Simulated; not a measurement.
# Cl4F12, r2SCAN: a self-consistent calculation at fixed positions

Program: an electronic-structure code (development build), plane waves with its own PAW datasets. The cell matches entry 1529706 of the Crystallography Open Database, at 1.005 times its volume per atom.

## Input

Lengths are in Å, energies in eV and positions fractional. Keys for the starting density, mixing and convergence are left out.

```yaml
crystal:
  lattice:
    - [8.833454, 0.0, 0.0]
    - [0.0, 6.099289, 0.0]
    - [0.0, 0.0, 4.526895]
  atoms:
    - { symbol: Cl, position: [0.1582, 0.25, 0.379] }
    - { symbol: Cl, position: [0.3418, 0.75, 0.879] }
    - { symbol: Cl, position: [0.6582, 0.25, 0.121] }
    - { symbol: Cl, position: [0.8418, 0.75, 0.621] }
    - { symbol: F, position: [0.0422, 0.25, 0.101] }
    - { symbol: F, position: [0.4578, 0.75, 0.601] }
    - { symbol: F, position: [0.5422, 0.25, 0.399] }
    - { symbol: F, position: [0.9578, 0.75, 0.899] }
    - { symbol: F, position: [0.1517, 0.5315, 0.3634] }
    - { symbol: F, position: [0.3483, 0.4685, 0.8634] }
    - { symbol: F, position: [0.6517, 0.9685, 0.1366] }
    - { symbol: F, position: [0.8483, 0.0315, 0.6366] }
    - { symbol: F, position: [0.8483, 0.4685, 0.6366] }
    - { symbol: F, position: [0.6517, 0.5315, 0.1366] }
    - { symbol: F, position: [0.3483, 0.0315, 0.8634] }
    - { symbol: F, position: [0.1517, 0.9685, 0.3634] }
kpoints:
  mp_grid: { grid: [2, 3, 4], shift: [0.0, 0.0, 0.0] }
magnetization:
  spin_polarized: false
scf:
  occupations: { method: fermi_dirac }
  lower_state_search: "off"
hamiltonian:
  pseudopotentials: { kind: paw }
  xc: r2scan
basis:
  ecutwfc: 500
```

## Result

- Free energy: -14026.9939 eV per cell, -876.6871 eV per atom (its zero depends on the PAW datasets)
- Energy extrapolated to zero smearing: -14026.9939 eV per cell
- Valence electrons: 112
- k-points at the start of the run: 12
- Spin: not polarised

Electrons near each atom are the smooth valence density's integral over a sphere (radii in Å: Cl 1.28, F 0.96). The spheres may overlap, only waves up to 11 Å⁻¹ are summed, and the values aren't ionic charges.

| Atom | Electrons |
|---|---|
| Cl 1 | 7.03 |
| Cl 2 | 7.03 |
| Cl 3 | 7.03 |
| Cl 4 | 7.03 |
| F 5 | 6.72 |
| F 6 | 6.72 |
| F 7 | 6.72 |
| F 8 | 6.72 |
| F 9 | 6.71 |
| F 10 | 6.71 |
| F 11 | 6.71 |
| F 12 | 6.71 |
| F 13 | 6.71 |
| F 14 | 6.71 |
| F 15 | 6.71 |
| F 16 | 6.71 |

Long-wave Fourier components of the smooth valence density, as its integral over the cell times exp(-iG·r), in electrons:

| h k l | d, Å | Re | Im |
|---|---|---|---|
| 2 0 0 | 4.417 | -2.73 | 0.00 |
| 1 0 1 | 4.029 | -6.74 | 0.00 |
| 1 0 -1 | 4.029 | -6.74 | 0.00 |
| 0 1 1 | 3.635 | -17.6 | 0.00 |
| 0 1 -1 | 3.635 | 17.6 | 0.00 |
| 2 1 0 | 3.577 | -17.1 | 0.00 |
| 2 -1 0 | 3.577 | 17.1 | 0.00 |
| 1 1 1 | 3.362 | -0.68 | 0.00 |
| 1 1 -1 | 3.362 | -0.68 | 0.00 |
| 1 -1 1 | 3.362 | 0.68 | 0.00 |
| 1 -1 -1 | 3.362 | 0.68 | 0.00 |
| 2 0 1 | 3.161 | -46.3 | 0.00 |
| 2 0 -1 | 3.161 | 46.3 | 0.00 |
| 0 2 0 | 3.050 | 5.85 | 0.00 |

This state isn't known to be the ground state.
